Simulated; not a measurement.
# Gd2Li2As2, r2SCAN: a self-consistent calculation at fixed positions

Program: an electronic-structure code (development build), plane waves with its own PAW datasets. The cell is a known structure type with other elements put in, at an estimated volume. It was generated, and needn't be a real material.

## Input

Lengths are in Å, energies in eV and positions fractional. Keys for the starting density, mixing and convergence are left out.

```yaml
crystal:
  lattice:
    - [4.48972293, 0.0, 0.0]
    - [-2.24486196, 3.88821509, 0.0]
    - [0.0, 0.0, 7.28364058]
  atoms:
    - { symbol: Gd, position: [0.3333, 0.6667, 0.0], spin: 7.0 }
    - { symbol: Gd, position: [0.6666, 0.3333, 0.5], spin: 7.0 }
    - { symbol: Li, position: [0.0, 0.0, 0.159] }
    - { symbol: Li, position: [0.0, 0.0, 0.659] }
    - { symbol: As, position: [0.3333, 0.6667, 0.391] }
    - { symbol: As, position: [0.6666, 0.3333, 0.891] }
kpoints:
  mp_grid: { grid: [5, 5, 3], shift: [0.0, 0.0, 0.0] }
magnetization:
  spin_polarized: true
scf:
  occupations: { method: fermi_dirac }
hamiltonian:
  pseudopotentials: { kind: paw }
  xc: r2scan
basis:
  ecutwfc: 500
```

## Result

- Free energy: -28835.7480 eV per cell, -4805.9580 eV per atom (its zero depends on the PAW datasets)
- Energy extrapolated to zero smearing: -28835.7031 eV per cell
- Valence electrons: 72
- k-points at the start of the run: 24
- Spin: collinear
- Total spin moment of the cell: about 15.4 μB

Electrons near each atom are the smooth valence density's integral over a sphere (radii in Å: Gd 1.40, Li 1.40, As 1.40). The spheres may overlap, only waves up to 11 Å⁻¹ are summed, and the values aren't ionic charges. The spin moments are the program's own, from other spheres that don't overlap.

| Atom | Electrons | Spin moment, μB |
|---|---|---|
| Gd 1 | 15.91 | 7.17 |
| Gd 2 | 15.91 | 7.17 |
| Li 3 | 2.64 | 0.13 |
| Li 4 | 2.64 | 0.13 |
| As 5 | 14.34 | -0.05 |
| As 6 | 14.34 | -0.05 |

Long-wave Fourier components of the smooth valence density, as its integral over the cell times exp(-iG·r), in electrons:

| h k l | d, Å | Re | Im |
|---|---|---|---|
| 0 1 0 | 3.888 | -20.1 | 0.00 |
| 1 0 0 | 3.888 | -20.1 | -0.01 |
| 1 -1 0 | 3.888 | -20.1 | -0.01 |
| 0 0 2 | 3.642 | 27.0 | 18.6 |
| 0 1 1 | 3.430 | 12.1 | 5.22 |
| 0 1 -1 | 3.430 | -12.1 | 5.22 |
| 1 0 1 | 3.430 | -12.1 | -5.22 |
| 1 0 -1 | 3.430 | 12.1 | -5.22 |
| 1 -1 1 | 3.430 | 12.1 | 5.22 |
| 1 -1 -1 | 3.430 | -12.1 | 5.22 |
| 0 1 2 | 2.658 | -12.5 | -12.1 |
| 0 1 -2 | 2.658 | -12.5 | 12.1 |
| 1 0 2 | 2.658 | -12.5 | -12.1 |
| 1 0 -2 | 2.658 | -12.5 | 12.1 |

This state isn't known to be the ground state.
